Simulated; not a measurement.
# Te10Hf2, r2SCAN: a self-consistent calculation at fixed positions

Program: an electronic-structure code (development build), plane waves with its own PAW datasets. The cell matches entry 1527386 of the Crystallography Open Database, at 1.023 times its volume per atom.

## Input

Lengths are in Å, energies in eV and positions fractional. Keys for the starting density, mixing and convergence are left out.

```yaml
crystal:
  lattice:
    - [4.004256, 0.0, 0.0]
    - [2.002128, -7.300616, 0.0]
    - [0.0, 0.0, -13.833488]
  atoms:
    - { symbol: Te, position: [0.6635, 0.673, 0.75] }
    - { symbol: Te, position: [0.3365, 0.327, 0.25] }
    - { symbol: Te, position: [0.2099, 0.5802, 0.5647] }
    - { symbol: Te, position: [0.7901, 0.4198, 0.0647] }
    - { symbol: Te, position: [0.7901, 0.4198, 0.4353] }
    - { symbol: Te, position: [0.2099, 0.5802, 0.9353] }
    - { symbol: Hf, position: [0.3143, 0.3714, 0.75] }
    - { symbol: Hf, position: [0.6857, 0.6286, 0.25] }
    - { symbol: Te, position: [0.9299, 0.1402, 0.8506] }
    - { symbol: Te, position: [0.0701, 0.8598, 0.3506] }
    - { symbol: Te, position: [0.0701, 0.8598, 0.1494] }
    - { symbol: Te, position: [0.9299, 0.1402, 0.6494] }
kpoints:
  mp_grid: { grid: [5, 3, 2], shift: [0.0, 0.0, 0.5] }
magnetization:
  spin_polarized: false
scf:
  occupations: { method: methfessel_paxton, width: 0.2512 }
  lower_state_search: "off"
hamiltonian:
  pseudopotentials: { kind: paw }
  xc: r2scan
basis:
  ecutwfc: 500
```

## Result

- Free energy: -101420.4352 eV per cell, -8451.7029 eV per atom (its zero depends on the PAW datasets)
- Energy extrapolated to zero smearing: -101420.4399 eV per cell
- Valence electrons: 212
- k-points at the start of the run: 8
- Spin: not polarised

Electrons near each atom are the smooth valence density's integral over a sphere (radii in Å: Te 1.40, Hf 1.40). The spheres may overlap, only waves up to 11 Å⁻¹ are summed, and the values aren't ionic charges.

| Atom | Electrons |
|---|---|
| Te 1 | 14.12 |
| Te 2 | 14.12 |
| Te 3 | 14.04 |
| Te 4 | 14.04 |
| Te 5 | 14.04 |
| Te 6 | 14.04 |
| Hf 7 | 23.86 |
| Hf 8 | 23.86 |
| Te 9 | 14.11 |
| Te 10 | 14.11 |
| Te 11 | 14.11 |
| Te 12 | 14.11 |

Long-wave Fourier components of the smooth valence density, as its integral over the cell times exp(-iG·r), in electrons:

| h k l | d, Å | Re | Im |
|---|---|---|---|
| 0 1 0 | 7.301 | -60.0 | 0.00 |
| 0 0 2 | 6.917 | -54.1 | 0.00 |
| 0 1 1 | 6.457 | 33.1 | 0.00 |
| 0 1 -1 | 6.457 | -33.1 | 0.00 |
| 0 1 2 | 5.021 | 1.60 | 0.00 |
| 0 1 -2 | 5.021 | 1.60 | 0.00 |
| 0 1 3 | 3.899 | -18.1 | 0.00 |
| 0 1 -3 | 3.899 | 18.1 | 0.00 |
| 1 0 0 | 3.862 | 24.6 | 0.00 |
| 1 1 0 | 3.862 | 24.6 | 0.00 |
| 1 0 1 | 3.720 | 18.7 | 0.00 |
| 1 0 -1 | 3.720 | -18.7 | 0.00 |
| 1 1 1 | 3.720 | -18.7 | 0.00 |
| 1 1 -1 | 3.720 | 18.7 | 0.00 |

This state isn't known to be the ground state.
